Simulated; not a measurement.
# K2Sm2S2O8, RPBE: a self-consistent calculation at fixed positions

Program: an electronic-structure code (development build), plane waves with its own PAW datasets. The cell is a known structure type with other elements put in, at an estimated volume. It was generated, and needn't be a real material.

## Input

Lengths are in Å, energies in eV and positions fractional. Keys for the starting density, mixing and convergence are left out.

```yaml
crystal:
  lattice:
    - [5.665126, 0.0, 0.0]
    - [-2.832563, 4.906145, 0.0]
    - [0.0, 0.0, 7.251919]
  atoms:
    - { symbol: K, position: [0.0, 0.0, 0.0] }
    - { symbol: Sm, position: [0.0, 0.0, 0.504] }
    - { symbol: Sm, position: [0.66667, 0.33333, 0.689] }
    - { symbol: K, position: [0.33333, 0.66667, 0.309] }
    - { symbol: S, position: [0.66667, 0.33333, 0.234] }
    - { symbol: S, position: [0.33333, 0.66667, 0.764] }
    - { symbol: O, position: [0.66667, 0.33333, 0.026] }
    - { symbol: O, position: [0.33333, 0.66667, 0.955] }
    - { symbol: O, position: [0.187, 0.813, 0.71] }
    - { symbol: O, position: [0.187, 0.374, 0.71] }
    - { symbol: O, position: [0.626, 0.813, 0.71] }
    - { symbol: O, position: [0.803, 0.197, 0.314] }
    - { symbol: O, position: [0.803, 0.606, 0.314] }
    - { symbol: O, position: [0.394, 0.197, 0.314] }
kpoints:
  mp_grid: { grid: [4, 4, 3], shift: [0.0, 0.0, 0.5] }
magnetization:
  spin_polarized: false
scf:
  occupations: { method: fermi_dirac }
  lower_state_search: "off"
hamiltonian:
  pseudopotentials: { kind: paw }
  xc: rpbe
basis:
  ecutwfc: 420
```

## Result

- Free energy: -25948.6741 eV per cell, -1853.4767 eV per atom (its zero depends on the PAW datasets)
- Energy extrapolated to zero smearing: -25947.9575 eV per cell
- Valence electrons: 110
- k-points at the start of the run: 9
- Spin: not polarised

Electrons near each atom are the smooth valence density's integral over a sphere (radii in Å: K 1.40, Sm 1.40, S 1.32, O 0.95). The spheres may overlap, only waves up to 11 Å⁻¹ are summed, and the values aren't ionic charges.

| Atom | Electrons |
|---|---|
| K 1 | 7.86 |
| Sm 2 | 14.05 |
| Sm 3 | 13.87 |
| K 4 | 7.91 |
| S 5 | 10.43 |
| S 6 | 10.67 |
| O 7 | 5.90 |
| O 8 | 6.12 |
| O 9 | 5.97 |
| O 10 | 5.97 |
| O 11 | 5.97 |
| O 12 | 6.02 |
| O 13 | 6.02 |
| O 14 | 6.02 |

Long-wave Fourier components of the smooth valence density, as its integral over the cell times exp(-iG·r), in electrons:

| h k l | d, Å | Re | Im |
|---|---|---|---|
| 0 0 1 | 7.252 | -13.3 | 7.63 |
| 0 1 0 | 4.906 | -0.20 | -5.41 |
| 1 0 0 | 4.906 | -0.20 | 5.41 |
| 1 -1 0 | 4.906 | -0.20 | -5.41 |
| 0 1 1 | 4.064 | -12.4 | 1.40 |
| 0 1 -1 | 4.064 | -1.34 | 3.93 |
| 1 0 1 | 4.064 | -1.34 | -3.93 |
| 1 0 -1 | 4.064 | -12.4 | -1.40 |
| 1 -1 1 | 4.064 | -12.4 | 1.40 |
| 1 -1 -1 | 4.064 | -1.34 | 3.93 |
| 0 0 2 | 3.626 | -15.7 | 0.71 |
| 0 1 2 | 2.916 | 11.1 | 1.24 |
| 0 1 -2 | 2.916 | 22.4 | 1.53 |
| 1 0 2 | 2.916 | 22.4 | -1.53 |

This state isn't known to be the ground state.
